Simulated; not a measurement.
# TiTe, PBEsol: a self-consistent calculation at fixed positions

Program: an electronic-structure code (development build), plane waves with its own PAW datasets. The cell is a known structure type with other elements put in, at an estimated volume. It was generated, and needn't be a real material.

## Input

Lengths are in Å, energies in eV and positions fractional. Keys for the starting density, mixing and convergence are left out.

```yaml
crystal:
  lattice:
    - [0.0, 3.20443841, 3.20443841]
    - [3.20443841, 0.0, 3.20443841]
    - [3.20443841, 3.20443841, 0.0]
  atoms:
    - { symbol: Ti, position: [0.0, 0.0, 0.0], spin: 2.0 }
    - { symbol: Te, position: [0.25, 0.25, 0.25] }
kpoints:
  mp_grid: { grid: [5, 5, 5], shift: [0.0, 0.0, 0.0] }
magnetization:
  spin_polarized: true
scf:
  occupations: { method: fermi_dirac }
hamiltonian:
  pseudopotentials: { kind: paw }
  xc: pbesol
basis:
  ecutwfc: 420
```

## Result

- Free energy: -9375.5750 eV per cell, -4687.7875 eV per atom (its zero depends on the PAW datasets)
- Energy extrapolated to zero smearing: -9375.5217 eV per cell
- Valence electrons: 28
- k-points at the start of the run: 10
- Spin: collinear
- Total spin moment of the cell: about 2.0 μB

Electrons near each atom are the smooth valence density's integral over a sphere (radii in Å: Ti 1.40, Te 1.40). The spheres may overlap, only waves up to 11 Å⁻¹ are summed, and the values aren't ionic charges. The spin moments are the program's own, from other spheres that don't overlap.

| Atom | Electrons | Spin moment, μB |
|---|---|---|
| Ti 1 | 10.71 | 1.51 |
| Te 2 | 14.26 | -0.06 |

Long-wave Fourier components of the smooth valence density, as its integral over the cell times exp(-iG·r), in electrons:

| h k l | d, Å | Re | Im |
|---|---|---|---|
| 0 1 0 | 3.700 | 8.36 | -11.1 |
| 1 0 0 | 3.700 | 8.36 | -11.1 |
| 1 1 1 | 3.700 | 8.36 | 11.1 |
| 0 0 1 | 3.700 | 8.36 | -11.1 |
| 0 1 1 | 3.204 | -2.27 | 0.00 |
| 1 0 1 | 3.204 | -2.27 | 0.00 |
| 1 1 0 | 3.204 | -2.27 | 0.00 |
| 1 2 1 | 2.266 | 12.7 | 0.00 |
| 2 1 1 | 2.266 | 12.7 | 0.00 |
| 0 1 -1 | 2.266 | 12.7 | 0.00 |
| 1 0 -1 | 2.266 | 12.7 | 0.00 |
| 1 1 2 | 2.266 | 12.7 | 0.00 |
| 1 -1 0 | 2.266 | 12.7 | 0.00 |
| 1 2 2 | 1.932 | 4.67 | -5.62 |

This state isn't known to be the ground state.
